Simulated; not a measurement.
# RuSe4Mo2, a composed functional: a self-consistent calculation at fixed positions

Program: an electronic-structure code (development build), plane waves with its own PAW datasets. The cell is a known structure type with other elements put in, then strained and with its atoms displaced. It was generated, and needn't be a real material.

## Input

Lengths are in Å, energies in eV and positions fractional. Keys for the starting density, mixing and convergence are left out.

```yaml
crystal:
  lattice:
    - [-0.000375, 3.528773, -0.000616]
    - [3.974666, -1.765779, 5.554216]
    - [3.063613, 0.000644, -5.55169]
  atoms:
    - { symbol: Ru, position: [0.991892, 0.998382, 0.996668] }
    - { symbol: Se, position: [0.342382, 0.717128, 0.017351] }
    - { symbol: Se, position: [0.651006, 0.274038, 0.974459] }
    - { symbol: Se, position: [0.098753, 0.206544, 0.442351] }
    - { symbol: Se, position: [0.904555, 0.801785, 0.56581] }
    - { symbol: Mo, position: [0.283384, 0.514034, 0.309373] }
    - { symbol: Mo, position: [0.706205, 0.482056, 0.684022] }
kpoints:
  mp_grid: { grid: [5, 3, 3], shift: [0.5, 0.0, 0.0] }
magnetization:
  spin_polarized: false
scf:
  occupations: { method: fermi_dirac, width: 0.0126 }
  lower_state_search: "off"
hamiltonian:
  pseudopotentials: { kind: paw }
  xc: { exchange: rpw86, correlation: pbe }
basis:
  ecutwfc: 420
```

## Result

- Free energy: -37927.3046 eV per cell, -5418.1864 eV per atom (its zero depends on the PAW datasets)
- Energy extrapolated to zero smearing: -37927.3024 eV per cell
- Valence electrons: 108
- k-points at the start of the run: 23
- Spin: not polarised

Electrons near each atom are the smooth valence density's integral over a sphere (radii in Å: Ru 1.40, Se 1.40, Mo 1.40). The spheres may overlap, only waves up to 11 Å⁻¹ are summed, and the values aren't ionic charges.

| Atom | Electrons |
|---|---|
| Ru 1 | 15.13 |
| Se 2 | 15.12 |
| Se 3 | 15.11 |
| Se 4 | 15.23 |
| Se 5 | 15.20 |
| Mo 6 | 12.55 |
| Mo 7 | 12.60 |

Long-wave Fourier components of the smooth valence density, as its integral over the cell times exp(-iG·r), in electrons:

| h k l | d, Å | Re | Im |
|---|---|---|---|
| 0 1 0 | 6.163 | -6.30 | -0.51 |
| 0 0 1 | 5.722 | 6.62 | 1.49 |
| 0 1 -1 | 5.553 | 14.1 | -0.22 |
| 0 1 1 | 3.507 | 3.32 | 1.35 |
| 1 -1 0 | 3.393 | 14.9 | 0.89 |
| 1 0 0 | 3.392 | 12.4 | -0.06 |
| 0 2 -1 | 3.391 | 9.58 | -1.26 |
| 0 1 -2 | 3.168 | 2.49 | -0.73 |
| 1 -1 1 | 3.083 | -1.08 | 1.03 |
| 1 0 -1 | 3.083 | 3.60 | 0.35 |
| 0 2 0 | 3.082 | -13.5 | 0.41 |
| 0 0 2 | 2.861 | 34.3 | 0.24 |
| 1 -1 -1 | 2.777 | -41.0 | -0.10 |
| 1 0 1 | 2.777 | -36.3 | 0.12 |

This state isn't known to be the ground state.
